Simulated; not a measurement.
# Sn2Au2Mg, PBE: a self-consistent calculation at fixed positions

Program: an electronic-structure code (development build), plane waves with its own PAW datasets. The cell is a crystal's, with a point defect. It was generated, and needn't be a real material.

## Input

Lengths are in Å, energies in eV and positions fractional. Keys for the starting density, mixing and convergence are left out.

```yaml
crystal:
  lattice:
    - [-3.214924, 0.038464, 3.212442]
    - [3.334731, -0.035053, 3.332248]
    - [-0.073517, 6.604123, 0.003411]
  atoms:
    - { symbol: Sn, position: [0.993289, 0.982461, 0.982443] }
    - { symbol: Sn, position: [0.534512, 0.534195, 0.492188] }
    - { symbol: Au, position: [0.976663, 0.477808, 0.273046] }
    - { symbol: Au, position: [0.464021, 0.978833, 0.756517] }
    - { symbol: Mg, position: [0.494604, 0.49816, 0.994113] }
kpoints:
  mp_grid: { grid: [4, 4, 3], shift: [0.5, 0.0, 0.0] }
magnetization:
  spin_polarized: false
scf:
  occupations: { method: methfessel_paxton, width: 0.1173 }
  lower_state_search: "off"
hamiltonian:
  pseudopotentials: { kind: paw }
  xc: pbe
basis:
  ecutwfc: 420
```

## Result

- Free energy: -40271.0871 eV per cell, -8054.2174 eV per atom (its zero depends on the PAW datasets)
- Energy extrapolated to zero smearing: -40271.0863 eV per cell
- Valence electrons: 76
- k-points at the start of the run: 24
- Spin: not polarised

Electrons near each atom are the smooth valence density's integral over a sphere (radii in Å: Sn 1.40, Au 1.40, Mg 1.40). The spheres may overlap, only waves up to 11 Å⁻¹ are summed, and the values aren't ionic charges.

| Atom | Electrons |
|---|---|
| Sn 1 | 12.20 |
| Sn 2 | 12.25 |
| Au 3 | 17.88 |
| Au 4 | 17.91 |
| Mg 5 | 8.85 |

Long-wave Fourier components of the smooth valence density, as its integral over the cell times exp(-iG·r), in electrons:

| h k l | d, Å | Re | Im |
|---|---|---|---|
| 0 0 1 | 6.603 | 7.15 | 1.24 |
| 0 1 0 | 4.714 | -8.07 | 3.31 |
| 1 0 0 | 4.544 | -7.71 | 1.28 |
| 0 1 -1 | 3.864 | 17.8 | -29.6 |
| 0 1 1 | 3.810 | 9.98 | 27.9 |
| 1 0 1 | 3.773 | 13.8 | -28.2 |
| 1 0 -1 | 3.715 | 3.31 | 23.3 |
| 0 0 2 | 3.301 | -0.11 | 7.97 |
| 1 -1 0 | 3.273 | -0.38 | -1.73 |
| 1 1 0 | 3.271 | 0.00 | -9.97 |
| 1 -1 1 | 2.959 | 9.05 | 0.31 |
| 1 1 1 | 2.933 | 9.15 | 6.07 |
| 1 1 -1 | 2.929 | 8.10 | 4.21 |
| 1 -1 -1 | 2.906 | 7.07 | -1.08 |

This state isn't known to be the ground state.
